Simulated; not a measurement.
# In8Pt2Yb2, PBE: a self-consistent calculation at fixed positions

Program: an electronic-structure code (development build), plane waves with its own PAW datasets. The cell matches entry 1536986 of the Crystallography Open Database, at 0.970 times its volume per atom.

## Input

Lengths are in Å, energies in eV and positions fractional. Keys for the starting density, mixing and convergence are left out.

```yaml
crystal:
  lattice:
    - [4.400192, 0.0, 0.0]
    - [2.200096, -8.191584, 0.0]
    - [0.0, 0.0, -7.440235]
  atoms:
    - { symbol: In, position: [0.5, 0.0, 0.0] }
    - { symbol: In, position: [0.5, 0.0, 0.5] }
    - { symbol: Pt, position: [0.77375, 0.4525, 0.75] }
    - { symbol: Pt, position: [0.22625, 0.5475, 0.25] }
    - { symbol: In, position: [0.31762, 0.36476, 0.95174] }
    - { symbol: In, position: [0.68238, 0.63524, 0.45174] }
    - { symbol: In, position: [0.68238, 0.63524, 0.04826] }
    - { symbol: In, position: [0.31762, 0.36476, 0.54826] }
    - { symbol: Yb, position: [0.12919, 0.74162, 0.75] }
    - { symbol: Yb, position: [0.87081, 0.25838, 0.25] }
    - { symbol: In, position: [0.93584, 0.12832, 0.75] }
    - { symbol: In, position: [0.06416, 0.87168, 0.25] }
kpoints:
  mp_grid: { grid: [4, 3, 3], shift: [0.5, 0.5, 0.5] }
magnetization:
  spin_polarized: false
scf:
  occupations: { method: fermi_dirac }
  lower_state_search: "off"
hamiltonian:
  pseudopotentials: { kind: paw }
  xc: pbe
basis:
  ecutwfc: 420
```

## Result

- Free energy: -97424.1722 eV per cell, -8118.6810 eV per atom (its zero depends on the PAW datasets)
- Energy extrapolated to zero smearing: -97424.0435 eV per cell
- Valence electrons: 188
- k-points at the start of the run: 12
- Spin: not polarised

Electrons near each atom are the smooth valence density's integral over a sphere (radii in Å: In 1.40, Pt 1.40, Yb 1.40). The spheres may overlap, only waves up to 11 Å⁻¹ are summed, and the values aren't ionic charges.

| Atom | Electrons |
|---|---|
| In 1 | 11.48 |
| In 2 | 11.48 |
| Pt 3 | 17.17 |
| Pt 4 | 17.17 |
| In 5 | 11.64 |
| In 6 | 11.64 |
| In 7 | 11.64 |
| In 8 | 11.64 |
| Yb 9 | 22.01 |
| Yb 10 | 22.01 |
| In 11 | 11.55 |
| In 12 | 11.55 |

Long-wave Fourier components of the smooth valence density, as its integral over the cell times exp(-iG·r), in electrons:

| h k l | d, Å | Re | Im |
|---|---|---|---|
| 0 1 0 | 8.192 | -25.5 | 0.00 |
| 0 1 1 | 5.508 | -7.55 | 0.00 |
| 0 1 -1 | 5.508 | 7.55 | 0.00 |
| 1 0 0 | 4.250 | 13.3 | 0.00 |
| 1 1 0 | 4.250 | 13.3 | 0.00 |
| 0 2 0 | 4.096 | -2.03 | 0.00 |
| 0 0 2 | 3.720 | -33.3 | 0.00 |
| 1 0 1 | 3.690 | 3.77 | 0.00 |
| 1 0 -1 | 3.690 | -3.77 | 0.00 |
| 1 1 1 | 3.690 | -3.77 | 0.00 |
| 1 1 -1 | 3.690 | 3.77 | 0.00 |
| 0 2 1 | 3.588 | -3.22 | 0.00 |
| 0 2 -1 | 3.588 | 3.22 | 0.00 |
| 1 2 0 | 3.426 | -15.9 | 0.00 |

This state isn't known to be the ground state.
